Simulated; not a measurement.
# SrSi2Au2, PBE: a self-consistent calculation at fixed positions

Program: an electronic-structure code (development build), plane waves with its own PAW datasets. The cell is a known structure type with other elements put in, then strained and with its atoms displaced. It was generated, and needn't be a real material.

## Input

Lengths are in Å, energies in eV and positions fractional. Keys for the starting density, mixing and convergence are left out.

```yaml
crystal:
  lattice:
    - [0.041355, 4.462852, 0.035562]
    - [4.468904, 0.041355, -0.021516]
    - [2.279817, 2.211298, -4.997118]
  atoms:
    - { symbol: Sr, position: [0.016907, 0.026393, 0.014476] }
    - { symbol: Si, position: [0.403254, 0.361367, 0.312958] }
    - { symbol: Si, position: [0.64897, 0.652031, 0.764897] }
    - { symbol: Au, position: [0.746723, 0.30896, 0.482404] }
    - { symbol: Au, position: [0.269751, 0.761965, 0.490855] }
kpoints:
  mp_grid: { grid: [5, 5, 4], shift: [0.0, 0.5, 0.0] }
magnetization:
  spin_polarized: false
scf:
  occupations: { method: fermi_dirac }
  lower_state_search: "off"
hamiltonian:
  pseudopotentials: { kind: paw }
  xc: pbe
basis:
  ecutwfc: 420
```

## Result

- Free energy: -31115.6162 eV per cell, -6223.1232 eV per atom (its zero depends on the PAW datasets)
- Energy extrapolated to zero smearing: -31115.5849 eV per cell
- Valence electrons: 56
- k-points at the start of the run: 51
- Spin: not polarised

Electrons near each atom are the smooth valence density's integral over a sphere (radii in Å: Sr 1.40, Si 1.40, Au 1.40). The spheres may overlap, only waves up to 11 Å⁻¹ are summed, and the values aren't ionic charges.

| Atom | Electrons |
|---|---|
| Sr 1 | 8.08 |
| Si 2 | 4.10 |
| Si 3 | 3.25 |
| Au 4 | 18.20 |
| Au 5 | 18.09 |

Long-wave Fourier components of the smooth valence density, as its integral over the cell times exp(-iG·r), in electrons:

| h k l | d, Å | Re | Im |
|---|---|---|---|
| 0 0 1 | 5.003 | -24.9 | -3.16 |
| 1 0 0 | 4.100 | 1.26 | -0.09 |
| 0 1 1 | 4.095 | 6.82 | -1.30 |
| 0 1 0 | 4.065 | -0.44 | 0.03 |
| 1 0 1 | 4.051 | 6.83 | -0.20 |
| 1 1 1 | 3.187 | -17.3 | 1.76 |
| 1 -1 0 | 3.128 | -16.2 | -4.09 |
| 1 1 0 | 2.694 | 23.9 | -6.67 |
| 1 0 -1 | 2.693 | 6.09 | -0.11 |
| 0 1 2 | 2.686 | 2.78 | -1.85 |
| 1 1 2 | 2.683 | 24.2 | -3.72 |
| 1 -1 -1 | 2.675 | 24.3 | 2.43 |
| 0 1 -1 | 2.660 | 8.51 | -1.14 |
| 1 0 2 | 2.651 | 2.06 | -2.16 |

This state isn't known to be the ground state.
